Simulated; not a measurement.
# Sc2Au2Si2, PBE: a self-consistent calculation at fixed positions

Program: an electronic-structure code (development build), plane waves with its own PAW datasets. The cell is strained, with displaced atoms. It was generated, and needn't be a real material.

## Input

Lengths are in Å, energies in eV and positions fractional. Keys for the starting density, mixing and convergence are left out.

```yaml
crystal:
  lattice:
    - [4.183987, -0.054394, -0.070687]
    - [-2.1391, 3.716841, 0.014543]
    - [-0.114169, -0.038793, 6.858129]
  atoms:
    - { symbol: Sc, position: [0.913816, 0.978666, 0.455581] }
    - { symbol: Au, position: [0.810002, 0.407652, 0.227295] }
    - { symbol: Au, position: [0.726061, 0.363995, 0.798381] }
    - { symbol: Sc, position: [0.074169, 0.038106, 0.976996] }
    - { symbol: Si, position: [0.345526, 0.734179, 0.266141] }
    - { symbol: Si, position: [0.379777, 0.633369, 0.652739] }
kpoints:
  mp_grid: { grid: [5, 5, 3], shift: [0.0, 0.0, 0.5] }
magnetization:
  spin_polarized: false
scf:
  occupations: { method: fermi_dirac }
  lower_state_search: "off"
hamiltonian:
  pseudopotentials: { kind: paw }
  xc: pbe
basis:
  ecutwfc: 420
```

## Result

- Free energy: -31842.5584 eV per cell, -5307.0931 eV per atom (its zero depends on the PAW datasets)
- Energy extrapolated to zero smearing: -31842.5322 eV per cell
- Valence electrons: 68
- k-points at the start of the run: 38
- Spin: not polarised

Electrons near each atom are the smooth valence density's integral over a sphere (radii in Å: Sc 1.40, Au 1.40, Si 1.40). The spheres may overlap, only waves up to 11 Å⁻¹ are summed, and the values aren't ionic charges.

| Atom | Electrons |
|---|---|
| Sc 1 | 9.95 |
| Au 2 | 18.45 |
| Au 3 | 18.07 |
| Sc 4 | 9.59 |
| Si 5 | 4.64 |
| Si 6 | 3.50 |

Long-wave Fourier components of the smooth valence density, as the integral over the cell of the density times exp(-iG·r), in electrons:

| h k l | d, Å | Re | Im |
|---|---|---|---|
| 0 0 1 | 6.855 | 5.67 | -2.40 |
| 0 1 0 | 3.688 | -7.20 | -15.4 |
| 1 -1 0 | 3.679 | -7.36 | -14.0 |
| 1 0 0 | 3.598 | 13.5 | 23.9 |
| 0 0 2 | 3.427 | -12.4 | 8.52 |
| 1 -1 -1 | 3.274 | -6.05 | -11.6 |
| 0 1 -1 | 3.264 | -6.73 | -8.04 |
| 1 0 -1 | 3.232 | 0.44 | 6.71 |
| 0 1 1 | 3.232 | -0.14 | -5.96 |
| 1 -1 1 | 3.210 | -0.49 | -6.21 |
| 1 0 1 | 3.141 | 1.87 | -7.42 |
| 1 -1 -2 | 2.538 | 20.3 | 9.01 |
| 1 0 -2 | 2.526 | 10.6 | -18.2 |
| 0 1 -2 | 2.526 | 19.8 | 6.56 |

This state isn't known to be the ground state.
